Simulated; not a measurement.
# Ti6Ag8, a composed functional +U: a self-consistent calculation at fixed positions

Program: an electronic-structure code (development build), plane waves with its own PAW datasets. The cell is a known structure type with other elements put in, at an estimated volume. It was generated, and needn't be a real material.

## Input

Lengths are in Å, energies in eV and positions fractional. Keys for the starting density, mixing and convergence are left out.

```yaml
crystal:
  lattice:
    - [0.0, 5.17691516, 5.17691516]
    - [5.17691516, 0.0, 5.17691516]
    - [5.17691516, 5.17691516, 0.0]
  atoms:
    - { symbol: Ti, position: [0.125, 0.125, 0.125] }
    - { symbol: Ti, position: [0.875, 0.875, 0.875] }
    - { symbol: Ti, position: [0.5, 0.5, 0.5] }
    - { symbol: Ti, position: [0.0, 0.5, 0.5] }
    - { symbol: Ti, position: [0.5, 0.5, 0.0] }
    - { symbol: Ti, position: [0.5, 0.0, 0.5] }
    - { symbol: Ag, position: [0.258, 0.258, 0.258] }
    - { symbol: Ag, position: [0.274, 0.742, 0.742] }
    - { symbol: Ag, position: [0.258, 0.258, 0.726] }
    - { symbol: Ag, position: [0.742, 0.274, 0.742] }
    - { symbol: Ag, position: [0.726, 0.258, 0.258] }
    - { symbol: Ag, position: [0.742, 0.742, 0.742] }
    - { symbol: Ag, position: [0.258, 0.726, 0.258] }
    - { symbol: Ag, position: [0.742, 0.742, 0.274] }
kpoints:
  mp_grid: { grid: [3, 3, 3], shift: [0.0, 0.0, 0.0] }
magnetization:
  spin_polarized: false
scf:
  occupations: { method: fermi_dirac }
  lower_state_search: "off"
hamiltonian:
  pseudopotentials: { kind: paw }
  xc: { exchange: slater, correlation: lda }
  hubbard:
    projectors: all-electron-ortho-atomic
    sites: [{ species: Ti, l: d, u_eff: 6.84 }]
basis:
  ecutwfc: 420
```

## Result

- Free energy: -74314.2790 eV per cell, -5308.1628 eV per atom (its zero depends on the PAW datasets)
- Energy extrapolated to zero smearing: -74314.0066 eV per cell
- Valence electrons: 224
- k-points at the start of the run: 4
- Spin: not polarised

Electrons near each atom are the smooth valence density's integral over a sphere (radii in Å: Ti 1.40, Ag 1.40). The spheres may overlap, only waves up to 11 Å⁻¹ are summed, and the values aren't ionic charges.

| Atom | Electrons |
|---|---|
| Ti 1 | 11.06 |
| Ti 2 | 11.06 |
| Ti 3 | 11.15 |
| Ti 4 | 11.15 |
| Ti 5 | 11.15 |
| Ti 6 | 11.15 |
| Ag 7 | 18.41 |
| Ag 8 | 18.41 |
| Ag 9 | 18.41 |
| Ag 10 | 18.41 |
| Ag 11 | 18.41 |
| Ag 12 | 18.41 |
| Ag 13 | 18.41 |
| Ag 14 | 18.41 |

Eigenvalues of the Hubbard occupation matrices (for one spin):

- Ti 1 3d: 0.08 0.08 0.41 0.41 0.41
- Ti 2 3d: 0.08 0.08 0.41 0.41 0.41
- Ti 3 3d: 0.06 0.06 0.10 0.62 0.62
- Ti 4 3d: 0.06 0.06 0.10 0.62 0.62
- Ti 5 3d: 0.06 0.06 0.10 0.62 0.62
- Ti 6 3d: 0.06 0.06 0.10 0.62 0.62

Long-wave Fourier components of the smooth valence density, as its integral over the cell times exp(-iG·r), in electrons:

| h k l | d, Å | Re | Im |
|---|---|---|---|
| 0 0 1 | 5.978 | -16.3 | 0.00 |
| 0 1 0 | 5.978 | -16.3 | 0.00 |
| 1 0 0 | 5.978 | -16.3 | 0.00 |
| 1 1 1 | 5.978 | 16.3 | 0.00 |
| 1 2 1 | 3.661 | -17.7 | 0.00 |
| 2 1 1 | 3.661 | -17.7 | 0.00 |
| 0 1 -1 | 3.661 | 17.7 | 0.00 |
| 1 0 -1 | 3.661 | 17.7 | 0.00 |
| 1 1 2 | 3.661 | -17.7 | 0.00 |
| 1 -1 0 | 3.661 | 17.7 | 0.00 |
| 0 1 2 | 3.122 | -22.7 | 0.00 |
| 0 2 1 | 3.122 | -22.7 | 0.00 |
| 1 0 2 | 3.122 | -22.7 | 0.00 |
| 1 1 -1 | 3.122 | 22.7 | 0.00 |

A later search on this cell and these settings reached a lower state, so the state above isn't the ground state.
